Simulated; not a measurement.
# Mg2Li2P2, PBE: a self-consistent calculation at fixed positions

Program: an electronic-structure code (development build), plane waves with its own PAW datasets. The cell is a known structure type with other elements put in, at an estimated volume. It was generated, and needn't be a real material.

## Input

Lengths are in Å, energies in eV and positions fractional. Keys for the starting density, mixing and convergence are left out.

```yaml
crystal:
  lattice:
    - [3.850086, 0.0, 0.0]
    - [0.0, 3.850086, 0.0]
    - [0.0, 0.0, 6.282598]
  atoms:
    - { symbol: Mg, position: [0.0, 0.0, 0.0] }
    - { symbol: Mg, position: [0.5, 0.5, 0.0] }
    - { symbol: Li, position: [0.5, 0.0, 0.76] }
    - { symbol: Li, position: [0.0, 0.5, 0.24] }
    - { symbol: P, position: [0.5, 0.0, 0.24] }
    - { symbol: P, position: [0.0, 0.5, 0.76] }
kpoints:
  mp_grid: { grid: [5, 5, 3], shift: [0.5, 0.5, 0.0] }
magnetization:
  spin_polarized: false
scf:
  occupations: { method: fermi_dirac }
  lower_state_search: "off"
hamiltonian:
  pseudopotentials: { kind: paw }
  xc: pbe
basis:
  ecutwfc: 420
```

## Result

- Free energy: -5769.3039 eV per cell, -961.5506 eV per atom (its zero depends on the PAW datasets)
- Energy extrapolated to zero smearing: -5769.3039 eV per cell
- Valence electrons: 36
- k-points at the start of the run: 12
- Spin: not polarised

Electrons near each atom are the smooth valence density's integral over a sphere (radii in Å: Mg 1.40, Li 1.40, P 1.39). The spheres may overlap, only waves up to 11 Å⁻¹ are summed, and the values aren't ionic charges.

| Atom | Electrons |
|---|---|
| Mg 1 | 9.70 |
| Mg 2 | 9.70 |
| Li 3 | 2.90 |
| Li 4 | 2.90 |
| P 5 | 4.67 |
| P 6 | 4.67 |

Long-wave Fourier components of the smooth valence density, as the integral over the cell of the density times exp(-iG·r), in electrons:

| h k l | d, Å | Re | Im |
|---|---|---|---|
| 0 0 1 | 6.283 | 18.9 | 0.00 |
| 0 1 1 | 3.283 | 0.00 | -0.62 |
| 0 1 -1 | 3.283 | 0.00 | 0.62 |
| 1 0 1 | 3.283 | 0.00 | 0.62 |
| 1 0 -1 | 3.283 | 0.00 | -0.62 |
| 0 0 2 | 3.141 | 6.81 | 0.00 |
| 1 1 0 | 2.722 | 7.32 | 0.00 |
| 1 -1 0 | 2.722 | 7.32 | 0.00 |
| 1 1 1 | 2.498 | 12.5 | 0.00 |
| 1 1 -1 | 2.498 | 12.5 | 0.00 |
| 1 -1 1 | 2.498 | 12.5 | 0.00 |
| 1 -1 -1 | 2.498 | 12.5 | 0.00 |
| 0 0 3 | 2.094 | 10.9 | 0.00 |
| 1 1 2 | 2.057 | 15.4 | 0.00 |

This state isn't known to be the ground state.
